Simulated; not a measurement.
# Gd2Sb2, r2SCAN: a self-consistent calculation at fixed positions

Program: an electronic-structure code (development build), plane waves with its own PAW datasets. The cell is a known structure type with other elements put in, at an estimated volume. It was generated, and needn't be a real material.

## Input

Lengths are in Å, energies in eV and positions fractional. Keys for the starting density, mixing and convergence are left out.

```yaml
crystal:
  lattice:
    - [6.17173144, 3.08586572, 3.08586572]
    - [3.08586572, 6.17173144, 3.08586572]
    - [3.08586572, 3.08586572, 6.17173144]
  atoms:
    - { symbol: Gd, position: [0.0, 0.0, 0.0], spin: 7.0 }
    - { symbol: Gd, position: [0.5, 0.5, 0.5], spin: -7.0 }
    - { symbol: Sb, position: [0.25, 0.25, 0.25] }
    - { symbol: Sb, position: [0.75, 0.75, 0.75] }
kpoints:
  mp_grid: { grid: [5, 5, 5], shift: [0.0, 0.0, 0.0] }
magnetization:
  spin_polarized: true
scf:
  occupations: { method: fermi_dirac, width: 0.043 }
hamiltonian:
  pseudopotentials: { kind: paw }
  xc: r2scan
basis:
  ecutwfc: 500
```

## Result

- Free energy: -31696.0655 eV per cell, -7924.0164 eV per atom (its zero depends on the PAW datasets)
- Energy extrapolated to zero smearing: -31696.0642 eV per cell
- Valence electrons: 66
- k-points at the start of the run: 19
- Spin: collinear
- Total spin moment of the cell: about 0.0 μB

Electrons near each atom are the smooth valence density's integral over a sphere (radii in Å: Gd 1.40, Sb 1.40). The spheres may overlap, only waves up to 11 Å⁻¹ are summed, and the values aren't ionic charges. The spin moments are the program's own, from other spheres that don't overlap.

| Atom | Electrons | Spin moment, μB |
|---|---|---|
| Gd 1 | 15.65 | 7.08 |
| Gd 2 | 15.65 | -7.08 |
| Sb 3 | 13.37 | 0.00 |
| Sb 4 | 13.37 | 0.00 |

Long-wave Fourier components of the smooth valence density, as its integral over the cell times exp(-iG·r), in electrons:

| h k l | d, Å | Re | Im |
|---|---|---|---|
| 0 1 1 | 3.563 | 3.18 | 0.00 |
| 1 0 1 | 3.563 | 3.18 | 0.00 |
| 1 1 0 | 3.563 | 3.18 | 0.00 |
| 2 2 2 | 3.563 | 3.19 | 0.00 |
| 1 1 2 | 3.086 | 39.4 | 0.00 |
| 1 2 1 | 3.086 | 39.4 | 0.00 |
| 2 1 1 | 3.086 | 39.4 | 0.00 |
| 0 1 -1 | 2.182 | 27.6 | 0.00 |
| 1 0 -1 | 2.182 | 27.6 | 0.00 |
| 1 -1 0 | 2.182 | 27.6 | 0.00 |
| 2 3 3 | 2.182 | 27.6 | 0.00 |
| 3 2 3 | 2.182 | 27.6 | 0.00 |
| 3 3 2 | 2.182 | 27.6 | 0.00 |
| 0 0 2 | 1.861 | 1.08 | 0.00 |

This state isn't known to be the ground state.
